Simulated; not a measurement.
# SnBSc3, a composed functional: a self-consistent calculation at fixed positions

Program: an electronic-structure code (development build), plane waves with its own PAW datasets. The cell is a known structure type with other elements put in, then strained and with its atoms displaced. It was generated, and needn't be a real material.

## Input

Lengths are in Å, energies in eV and positions fractional. Keys for the starting density, mixing and convergence are left out.

```yaml
crystal:
  lattice:
    - [4.609096, -0.050994, -0.089555]
    - [-0.050994, 4.583008, 0.054593]
    - [-0.089555, 0.054593, 4.629548]
  atoms:
    - { symbol: Sn, position: [0.995138, 0.000129, 0.997634] }
    - { symbol: B, position: [0.51647, 0.488003, 0.501993] }
    - { symbol: Sc, position: [0.995559, 0.51083, 0.503025] }
    - { symbol: Sc, position: [0.490607, 0.994561, 0.510761] }
    - { symbol: Sc, position: [0.503406, 0.502522, 0.00455] }
kpoints:
  mp_grid: { grid: [2, 2, 2], shift: [0, 0, 0] }
magnetization:
  spin_polarized: false
scf:
  occupations: { method: fermi_dirac, width: 0.0105 }
hamiltonian:
  pseudopotentials: { kind: paw }
  xc:
    exchange: pbe
    correlation: pbe
    exx: { coeff: 0.222, omega: 0.311 }
basis:
  ecutwfc: 420
```

## Result

The hybrid ran on the mesh above. Its free energy and density were then corrected to a 4×4×4 mesh, by adding the change that a PBE run showed between the two meshes.

- Free energy: -12594.9557 eV per cell, -2518.9911 eV per atom (its zero depends on the PAW datasets)
- Valence electrons: 50
- k-points at the start of the run: 8
- Spin: not polarised

Electrons near each atom are the smooth valence density's integral over a sphere (radii in Å: Sn 1.40, B 1.15, Sc 1.40). The spheres may overlap, only waves up to 11 Å⁻¹ are summed, and the values aren't ionic charges.

| Atom | Electrons |
|---|---|
| Sn 1 | 12.33 |
| B 2 | 3.02 |
| Sc 3 | 9.61 |
| Sc 4 | 9.61 |
| Sc 5 | 9.58 |

Long-wave Fourier components of the smooth valence density, as its integral over the cell times exp(-iG·r), in electrons:

| h k l | d, Å | Re | Im |
|---|---|---|---|
| 0 0 1 | 4.626 | 0.12 | 0.68 |
| 1 0 0 | 4.606 | 0.13 | 0.52 |
| 0 1 0 | 4.581 | 0.13 | 0.80 |
| 1 0 -1 | 3.328 | 3.93 | 0.45 |
| 0 1 1 | 3.293 | 3.92 | 0.18 |
| 1 -1 0 | 3.284 | 3.92 | -0.90 |
| 0 1 -1 | 3.218 | 3.85 | -1.07 |
| 1 1 0 | 3.214 | 3.84 | -0.40 |
| 1 0 1 | 3.203 | 3.79 | 0.39 |
| 1 -1 -1 | 2.735 | 23.5 | 1.68 |
| 1 1 -1 | 2.652 | 22.8 | 0.87 |
| 1 1 1 | 2.626 | 22.6 | -0.18 |
| 1 -1 1 | 2.624 | 22.6 | 0.56 |
| 0 0 2 | 2.313 | 21.5 | -0.94 |

This state isn't known to be the ground state.
